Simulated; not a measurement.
# PrNaTe2, PBE: a self-consistent calculation at fixed positions

Program: an electronic-structure code (development build), plane waves with its own PAW datasets. The cell is a known structure type with other elements put in, then strained and with its atoms displaced. It was generated, and needn't be a real material.

## Input

Lengths are in Å, energies in eV and positions fractional. Keys for the starting density, mixing and convergence are left out.

```yaml
crystal:
  lattice:
    - [4.441569, 0.03831, -0.034302]
    - [-2.187607, 3.943528, 0.016438]
    - [-0.082799, -2.643242, 7.622647]
  atoms:
    - { symbol: Pr, position: [0.018275, 0.10665, 0.024828] }
    - { symbol: Na, position: [0.462324, 0.974263, 0.520222] }
    - { symbol: Te, position: [0.218018, 0.514303, 0.773109] }
    - { symbol: Te, position: [0.730387, 0.475959, 0.200648] }
kpoints:
  mp_grid: { grid: [5, 5, 3], shift: [0.0, 0.0, 0.5] }
magnetization:
  spin_polarized: false
scf:
  occupations: { method: fermi_dirac }
  lower_state_search: "off"
hamiltonian:
  pseudopotentials: { kind: paw }
  xc: pbe
basis:
  ecutwfc: 420
```

## Result

- Free energy: -22384.5994 eV per cell, -5596.1498 eV per atom (its zero depends on the PAW datasets)
- Energy extrapolated to zero smearing: -22384.3418 eV per cell
- Valence electrons: 54
- k-points at the start of the run: 38
- Spin: not polarised

Electrons near each atom are the smooth valence density's integral over a sphere (radii in Å: Pr 1.40, Na 1.40, Te 1.40). The spheres may overlap, only waves up to 11 Å⁻¹ are summed, and the values aren't ionic charges.

| Atom | Electrons |
|---|---|
| Pr 1 | 10.54 |
| Na 2 | 8.17 |
| Te 3 | 14.20 |
| Te 4 | 14.36 |

Long-wave Fourier components of the smooth valence density, as its integral over the cell times exp(-iG·r), in electrons:

| h k l | d, Å | Re | Im |
|---|---|---|---|
| 0 0 1 | 7.622 | 9.25 | -0.06 |
| 0 1 -1 | 3.904 | -2.83 | -5.72 |
| 1 0 0 | 3.838 | 1.26 | -2.42 |
| 0 0 2 | 3.811 | -6.03 | -7.49 |
| 1 -1 0 | 3.801 | -4.51 | 2.91 |
| 0 1 0 | 3.744 | -9.47 | -4.11 |
| 1 0 -1 | 3.709 | -7.50 | 1.13 |
| 1 -1 1 | 3.631 | -7.78 | -2.25 |
| 0 1 -2 | 3.257 | 31.0 | -1.98 |
| 1 -1 -1 | 3.211 | 29.7 | 6.25 |
| 1 0 1 | 3.202 | 31.6 | 3.84 |
| 0 1 1 | 2.994 | -9.25 | -5.13 |
| 1 0 -2 | 2.989 | -9.28 | -2.04 |
| 1 -1 2 | 2.924 | -6.36 | 0.96 |

This state isn't known to be the ground state.
